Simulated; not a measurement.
# KFeZr2F11, LDA: a self-consistent calculation at fixed positions

Program: an electronic-structure code (development build), plane waves with its own PAW datasets. The cell is a known structure type with other elements put in, then strained and with its atoms displaced. It was generated, and needn't be a real material.

## Input

Lengths are in Å, energies in eV and positions fractional. Keys for the starting density, mixing and convergence are left out.

```yaml
crystal:
  lattice:
    - [4.684178, 3.427631, -0.016599]
    - [4.700765, -3.449964, 0.009626]
    - [3.551936, 0.018653, -7.169021]
  atoms:
    - { symbol: K, position: [0.004001, 0.997703, 0.013916] }
    - { symbol: Fe, position: [0.990483, 0.991191, 0.508124] }
    - { symbol: Zr, position: [0.476506, 0.521394, 0.787234] }
    - { symbol: Zr, position: [0.467069, 0.508782, 0.246837] }
    - { symbol: F, position: [0.495071, 0.501654, 0.508101] }
    - { symbol: F, position: [0.320963, 0.669513, 0.996105] }
    - { symbol: F, position: [0.693054, 0.333554, 0.997482] }
    - { symbol: F, position: [0.253238, 0.240027, 0.337588] }
    - { symbol: F, position: [0.757949, 0.746644, 0.645431] }
    - { symbol: F, position: [0.296974, 0.251164, 0.90132] }
    - { symbol: F, position: [0.723736, 0.730666, 0.11659] }
    - { symbol: F, position: [0.216813, 0.814989, 0.689285] }
    - { symbol: F, position: [0.191718, 0.761322, 0.314278] }
    - { symbol: F, position: [0.768246, 0.199309, 0.289711] }
    - { symbol: F, position: [0.800577, 0.201541, 0.706955] }
kpoints:
  mp_grid: { grid: [4, 4, 3], shift: [0.0, 0.0, 0.0] }
magnetization:
  spin_polarized: false
scf:
  occupations: { method: gaussian, width: 0.0456 }
  lower_state_search: "off"
hamiltonian:
  pseudopotentials: { kind: paw }
  xc: lda
basis:
  ecutwfc: 420
```

## Result

- Free energy: -22816.2686 eV per cell, -1521.0846 eV per atom (its zero depends on the PAW datasets)
- Energy extrapolated to zero smearing: -22816.2674 eV per cell
- Valence electrons: 126
- k-points at the start of the run: 26
- Spin: not polarised

Electrons near each atom are the smooth valence density's integral over a sphere (radii in Å: K 1.40, Fe 1.40, Zr 1.40, F 0.96). The spheres may overlap, only waves up to 11 Å⁻¹ are summed, and the values aren't ionic charges.

| Atom | Electrons |
|---|---|
| K 1 | 8.07 |
| Fe 2 | 15.18 |
| Zr 3 | 10.32 |
| Zr 4 | 10.35 |
| F 5 | 6.69 |
| F 6 | 6.78 |
| F 7 | 6.70 |
| F 8 | 6.67 |
| F 9 | 6.67 |
| F 10 | 6.72 |
| F 11 | 6.69 |
| F 12 | 6.69 |
| F 13 | 6.75 |
| F 14 | 6.66 |
| F 15 | 6.63 |

Long-wave Fourier components of the smooth valence density, as its integral over the cell times exp(-iG·r), in electrons:

| h k l | d, Å | Re | Im |
|---|---|---|---|
| 0 0 1 | 7.166 | -3.37 | -0.56 |
| 0 1 0 | 5.343 | -3.00 | 2.57 |
| 1 0 0 | 5.303 | -4.29 | -1.79 |
| 1 0 1 | 5.002 | -14.6 | -0.04 |
| 0 1 1 | 4.997 | -14.5 | -1.19 |
| 1 1 1 | 4.635 | -5.96 | -0.87 |
| 1 1 0 | 4.203 | 53.2 | 3.91 |
| 0 1 -1 | 3.808 | -8.26 | -4.61 |
| 1 0 -1 | 3.777 | -8.78 | -0.31 |
| 1 1 2 | 3.641 | 0.62 | -0.15 |
| 0 0 2 | 3.583 | 2.50 | -0.38 |
| 1 0 2 | 3.465 | 36.9 | -4.71 |
| 0 1 2 | 3.450 | 34.2 | -3.45 |
| 1 -1 0 | 3.439 | 32.1 | 1.58 |

This state isn't known to be the ground state.
